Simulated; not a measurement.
# Pd10Sn5Tm5, PBE: a self-consistent calculation at fixed positions

Program: an electronic-structure code (development build), plane waves with its own PAW datasets. The cell is a slab in vacuum. It was generated, and needn't be a real material.

## Input

Lengths are in Å, energies in eV and positions fractional. Keys for the starting density, mixing and convergence are left out.

```yaml
crystal:
  lattice:
    - [4.792026, 0.0, 0.0]
    - [-2.353957, -4.154091, 0.0]
    - [0.0, 0.0, 26.923553]
  atoms:
    - { symbol: Pd, position: [0.271781, 0.702555, 0.01689] }
    - { symbol: Pd, position: [0.628424, 0.389082, 0.161212] }
    - { symbol: Pd, position: [0.952648, 0.06444, 0.306999] }
    - { symbol: Pd, position: [0.284029, 0.694765, 0.447273] }
    - { symbol: Pd, position: [0.645161, 0.384108, 0.587915] }
    - { symbol: Pd, position: [0.939679, 0.028837, 0.089767] }
    - { symbol: Pd, position: [0.270674, 0.687321, 0.232551] }
    - { symbol: Pd, position: [0.625265, 0.378624, 0.376865] }
    - { symbol: Pd, position: [0.959531, 0.038263, 0.519723] }
    - { symbol: Pd, position: [0.293077, 0.725968, 0.665765] }
    - { symbol: Sn, position: [0.315891, 0.712019, 0.126178] }
    - { symbol: Sn, position: [0.618093, 0.390902, 0.267418] }
    - { symbol: Sn, position: [0.982697, 0.066344, 0.411122] }
    - { symbol: Sn, position: [0.277397, 0.72929, 0.55728] }
    - { symbol: Sn, position: [0.61326, 0.365665, 0.697159] }
    - { symbol: Tm, position: [0.610975, 0.377853, 0.050807] }
    - { symbol: Tm, position: [0.981396, 0.065696, 0.197582] }
    - { symbol: Tm, position: [0.281505, 0.692038, 0.342032] }
    - { symbol: Tm, position: [0.648923, 0.400072, 0.484414] }
    - { symbol: Tm, position: [0.969561, 0.070986, 0.626869] }
kpoints:
  mp_grid: { grid: [4, 4, 1], shift: [0.5, 0.5, 0.0] }
magnetization:
  spin_polarized: false
scf:
  occupations: { method: fermi_dirac }
  lower_state_search: "off"
hamiltonian:
  pseudopotentials: { kind: paw }
  xc: pbe
basis:
  ecutwfc: 420
```

## Result

- Free energy: -164418.3160 eV per cell, -8220.9158 eV per atom (its zero depends on the PAW datasets)
- Energy extrapolated to zero smearing: -164417.1856 eV per cell
- Valence electrons: 365
- k-points at the start of the run: 8
- Spin: not polarised

Electrons near each atom are the smooth valence density's integral over a sphere (radii in Å: Pd 1.40, Sn 1.40, Tm 1.40). The spheres may overlap, only waves up to 11 Å⁻¹ are summed, and the values aren't ionic charges.

| Atom | Electrons |
|---|---|
| Pd 1 | 17.14 |
| Pd 2 | 17.29 |
| Pd 3 | 17.30 |
| Pd 4 | 17.31 |
| Pd 5 | 17.35 |
| Pd 6 | 17.24 |
| Pd 7 | 17.32 |
| Pd 8 | 17.30 |
| Pd 9 | 17.30 |
| Pd 10 | 17.22 |
| Sn 11 | 12.26 |
| Sn 12 | 12.27 |
| Sn 13 | 12.29 |
| Sn 14 | 12.29 |
| Sn 15 | 12.14 |
| Tm 16 | 20.91 |
| Tm 17 | 21.02 |
| Tm 18 | 21.02 |
| Tm 19 | 21.02 |
| Tm 20 | 20.96 |

Long-wave Fourier components of the smooth valence density, as its integral over the cell times exp(-iG·r), in electrons:

| h k l | d, Å | Re | Im |
|---|---|---|---|
| 0 0 1 | 26.924 | -76.8 | -99.3 |
| 0 0 2 | 13.462 | 21.9 | -74.9 |
| 0 0 3 | 8.975 | 23.4 | -9.15 |
| 0 0 4 | 6.731 | -13.3 | -7.78 |
| 0 0 5 | 5.385 | 2.52 | -30.7 |
| 0 0 6 | 4.487 | 28.3 | -22.7 |
| 1 0 0 | 4.169 | -1.77 | -1.84 |
| 0 1 0 | 4.154 | -17.8 | -5.56 |
| 1 -1 0 | 4.133 | -4.79 | -5.02 |
| 1 0 1 | 4.120 | -13.3 | -10.1 |
| 1 0 -1 | 4.120 | -4.47 | 2.44 |
| 0 1 1 | 4.106 | 0.47 | 8.46 |
| 0 1 -1 | 4.106 | -1.34 | 1.96 |
| 1 -1 1 | 4.085 | 9.28 | -5.46 |

This state isn't known to be the ground state.
